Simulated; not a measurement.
# NaPtCs2Cl6Zn, a composed functional: a self-consistent calculation at fixed positions

Program: an electronic-structure code (development build), plane waves with its own PAW datasets. The cell is a crystal's, with a point defect. It was generated, and needn't be a real material.

## Input

Lengths are in Å, energies in eV and positions fractional. Keys for the starting density, mixing and convergence are left out.

```yaml
crystal:
  lattice:
    - [-0.002639, 5.395628, 5.384381]
    - [5.396226, 0.001239, 5.380503]
    - [5.388295, 5.383819, 0.009169]
  atoms:
    - { symbol: Na, position: [0.989249, 0.007488, 0.006151] }
    - { symbol: Pt, position: [0.512262, 0.501707, 0.476374] }
    - { symbol: Cs, position: [0.265571, 0.251062, 0.25059] }
    - { symbol: Cs, position: [0.756459, 0.740951, 0.744936] }
    - { symbol: Cl, position: [0.757177, 0.249875, 0.235829] }
    - { symbol: Cl, position: [0.270396, 0.754334, 0.247204] }
    - { symbol: Cl, position: [0.226327, 0.759204, 0.74606] }
    - { symbol: Cl, position: [0.760758, 0.243551, 0.738769] }
    - { symbol: Cl, position: [0.230424, 0.242, 0.780511] }
    - { symbol: Cl, position: [0.733881, 0.750468, 0.252017] }
    - { symbol: Zn, position: [0.490255, 0.53319, 0.213384] }
kpoints:
  mp_grid: { grid: [3, 3, 3], shift: [0.5, 0.5, 0.0] }
magnetization:
  spin_polarized: false
scf:
  occupations: { method: fermi_dirac, width: 0.0102 }
  lower_state_search: "off"
hamiltonian:
  pseudopotentials: { kind: paw }
  xc: { exchange: pbe, correlation: lda }
total_charge: 1
basis:
  ecutwfc: 420
```

## Result

- Free energy: -35530.0162 eV per cell, -3230.0015 eV per atom (its zero depends on the PAW datasets)
- Energy extrapolated to zero smearing: -35530.0134 eV per cell
- Valence electrons: 98
- k-points at the start of the run: 14
- Spin: not polarised

Electrons near each atom are the smooth valence density's integral over a sphere (radii in Å: Na 1.40, Pt 1.40, Cs 1.40, Cl 1.28, Zn 1.40). The spheres may overlap, only waves up to 11 Å⁻¹ are summed, and the values aren't ionic charges.

| Atom | Electrons |
|---|---|
| Na 1 | 8.35 |
| Pt 2 | 16.99 |
| Cs 3 | 6.67 |
| Cs 4 | 6.67 |
| Cl 5 | 6.31 |
| Cl 6 | 6.85 |
| Cl 7 | 6.14 |
| Cl 8 | 6.14 |
| Cl 9 | 6.14 |
| Cl 10 | 6.16 |
| Zn 11 | 13.49 |

Long-wave Fourier components of the smooth valence density, as its integral over the cell times exp(-iG·r), in electrons:

| h k l | d, Å | Re | Im |
|---|---|---|---|
| 1 0 0 | 6.227 | -17.7 | 1.19 |
| 1 1 1 | 6.223 | -7.87 | -11.5 |
| 0 1 0 | 6.221 | -17.5 | 1.89 |
| 0 0 1 | 6.209 | -4.13 | -12.7 |
| 0 1 1 | 5.394 | 21.8 | 10.7 |
| 1 0 1 | 5.389 | 19.3 | 14.0 |
| 1 1 0 | 5.378 | 32.2 | -4.48 |
| 1 -1 0 | 3.816 | 28.5 | 2.71 |
| 2 1 1 | 3.811 | 18.3 | 9.77 |
| 1 2 1 | 3.810 | 20.7 | 8.08 |
| 1 1 2 | 3.808 | 10.4 | -2.48 |
| 1 0 -1 | 3.806 | 17.9 | -15.4 |
| 0 1 -1 | 3.802 | 15.6 | -12.2 |
| 0 2 1 | 3.253 | -6.13 | -10.9 |

This state isn't known to be the ground state.
